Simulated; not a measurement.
# BO4GeLi, a composed functional: a self-consistent calculation at fixed positions

Program: an electronic-structure code (development build), plane waves with its own PAW datasets. The cell is strained, with displaced atoms. It was generated, and needn't be a real material.

## Input

Lengths are in Å, energies in eV and positions fractional. Keys for the starting density, mixing and convergence are left out.

```yaml
crystal:
  lattice:
    - [-0.002677, 4.379888, 0.00228]
    - [4.379025, -0.002677, -0.000661]
    - [2.18868, 2.186858, -3.364982]
  atoms:
    - { symbol: B, position: [0.754558, 0.240183, 0.510655] }
    - { symbol: O, position: [0.413199, 0.308881, 0.755004] }
    - { symbol: O, position: [0.736423, 0.157785, 0.244873] }
    - { symbol: O, position: [0.885088, 0.968521, 0.72054] }
    - { symbol: O, position: [0.031433, 0.570458, 0.280896] }
    - { symbol: Ge, position: [0.021643, 0.978688, 0.998214] }
    - { symbol: Li, position: [0.471146, 0.507565, 0.001264] }
kpoints:
  mp_grid: { grid: [3, 3, 3], shift: [0, 0, 0] }
magnetization:
  spin_polarized: false
scf:
  occupations: { method: cold, width: 0.0945 }
hamiltonian:
  pseudopotentials: { kind: paw }
  xc:
    exchange: pbe
    correlation: pbe
    exx: [{ coeff: 0.168, omega: 1.194 }, { coeff: 0.094 }]
basis:
  ecutwfc: 420
```

## Result

The hybrid ran on the mesh above. Its free energy and density were then corrected to a 5×5×5 mesh, by adding the change that a PBE run showed between the two meshes.

- Free energy: -6928.9411 eV per cell, -989.8487 eV per atom (its zero depends on the PAW datasets)
- Valence electrons: 44
- k-points at the start of the run: 14
- Spin: not polarised

Electrons near each atom are the smooth valence density's integral over a sphere (radii in Å: B 1.15, O 0.95, Ge 1.40, Li 1.40). The spheres may overlap, only waves up to 11 Å⁻¹ are summed, and the values aren't ionic charges.

| Atom | Electrons |
|---|---|
| B 1 | 5.32 |
| O 2 | 5.96 |
| O 3 | 5.99 |
| O 4 | 6.03 |
| O 5 | 6.10 |
| Ge 6 | 15.99 |
| Li 7 | 3.85 |

Long-wave Fourier components of the smooth valence density, as the integral over the cell of the density times exp(-iG·r), in electrons:

| h k l | d, Å | Re | Im |
|---|---|---|---|
| 1 0 0 | 3.673 | 12.3 | 4.44 |
| 0 1 1 | 3.671 | 9.85 | 6.89 |
| 0 1 0 | 3.670 | 9.65 | -5.76 |
| 1 0 1 | 3.670 | 9.73 | -8.43 |
| 0 0 1 | 3.366 | 9.16 | 0.16 |
| 1 -1 0 | 3.099 | 9.01 | -1.46 |
| 1 1 1 | 3.095 | 7.97 | 1.34 |
| 1 -1 -1 | 2.281 | 8.84 | -14.8 |
| 1 1 0 | 2.279 | 11.8 | 11.2 |
| 1 -1 1 | 2.279 | 11.4 | 10.7 |
| 1 1 2 | 2.278 | 8.94 | -12.4 |
| 2 0 1 | 2.190 | 0.61 | 0.42 |
| 0 2 1 | 2.189 | -0.81 | 2.09 |
| 1 0 -1 | 1.998 | 2.67 | 1.09 |

This state isn't known to be the ground state.
